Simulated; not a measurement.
# Au4I4, r2SCAN: a self-consistent calculation at fixed positions

Program: an electronic-structure code (development build), plane waves with its own PAW datasets. The cell is a known structure type with other elements put in, then strained and with its atoms displaced. It was generated, and needn't be a real material.

## Input

Lengths are in Å, energies in eV and positions fractional. Keys for the starting density, mixing and convergence are left out.

```yaml
crystal:
  lattice:
    - [7.701151, 0.006186, -0.064194]
    - [0.00606, 7.339229, -0.211757]
    - [-0.03433, -0.115593, 4.04701]
  atoms:
    - { symbol: Au, position: [0.183289, 0.007544, 0.270072] }
    - { symbol: Au, position: [0.813402, 0.992785, 0.780096] }
    - { symbol: Au, position: [0.682105, 0.497294, 0.76692] }
    - { symbol: Au, position: [0.320108, 0.521658, 0.25694] }
    - { symbol: I, position: [0.576768, 0.184573, 0.252335] }
    - { symbol: I, position: [0.406401, 0.812135, 0.742592] }
    - { symbol: I, position: [0.105936, 0.30649, 0.794241] }
    - { symbol: I, position: [0.90905, 0.698153, 0.261212] }
kpoints:
  mp_grid: { grid: [3, 3, 5], shift: [0.5, 0.0, 0.5] }
magnetization:
  spin_polarized: false
scf:
  occupations: { method: fermi_dirac }
  lower_state_search: "off"
hamiltonian:
  pseudopotentials: { kind: paw }
  xc: r2scan
basis:
  ecutwfc: 500
```

## Result

- Free energy: -82763.4901 eV per cell, -10345.4363 eV per atom (its zero depends on the PAW datasets)
- Energy extrapolated to zero smearing: -82763.4738 eV per cell
- Valence electrons: 144
- k-points at the start of the run: 23
- Spin: not polarised

Electrons near each atom are the smooth valence density's integral over a sphere (radii in Å: Au 1.40, I 1.40). The spheres may overlap, only waves up to 11 Å⁻¹ are summed, and the values aren't ionic charges.

| Atom | Electrons |
|---|---|
| Au 1 | 17.64 |
| Au 2 | 17.63 |
| Au 3 | 17.60 |
| Au 4 | 17.67 |
| I 5 | 15.03 |
| I 6 | 15.04 |
| I 7 | 15.03 |
| I 8 | 15.02 |

Long-wave Fourier components of the smooth valence density, as its integral over the cell times exp(-iG·r), in electrons:

| h k l | d, Å | Re | Im |
|---|---|---|---|
| 1 0 0 | 7.700 | -2.19 | -2.34 |
| 0 1 0 | 7.330 | 1.84 | 2.28 |
| 1 1 0 | 5.312 | 7.89 | 0.73 |
| 1 -1 0 | 5.307 | 10.5 | -0.45 |
| 0 0 1 | 4.042 | 3.57 | -0.67 |
| 2 0 0 | 3.850 | -18.0 | 0.31 |
| 0 2 0 | 3.665 | 19.2 | -3.07 |
| 0 1 -1 | 3.628 | -2.03 | -3.43 |
| 1 0 -1 | 3.603 | 26.2 | 3.96 |
| 1 0 1 | 3.554 | -21.3 | 3.08 |
| 0 1 1 | 3.456 | -0.24 | -4.47 |
| 2 1 0 | 3.410 | -39.3 | -0.69 |
| 2 -1 0 | 3.407 | 40.7 | 1.21 |
| 1 2 0 | 3.311 | 9.07 | 3.85 |

This state isn't known to be the ground state.
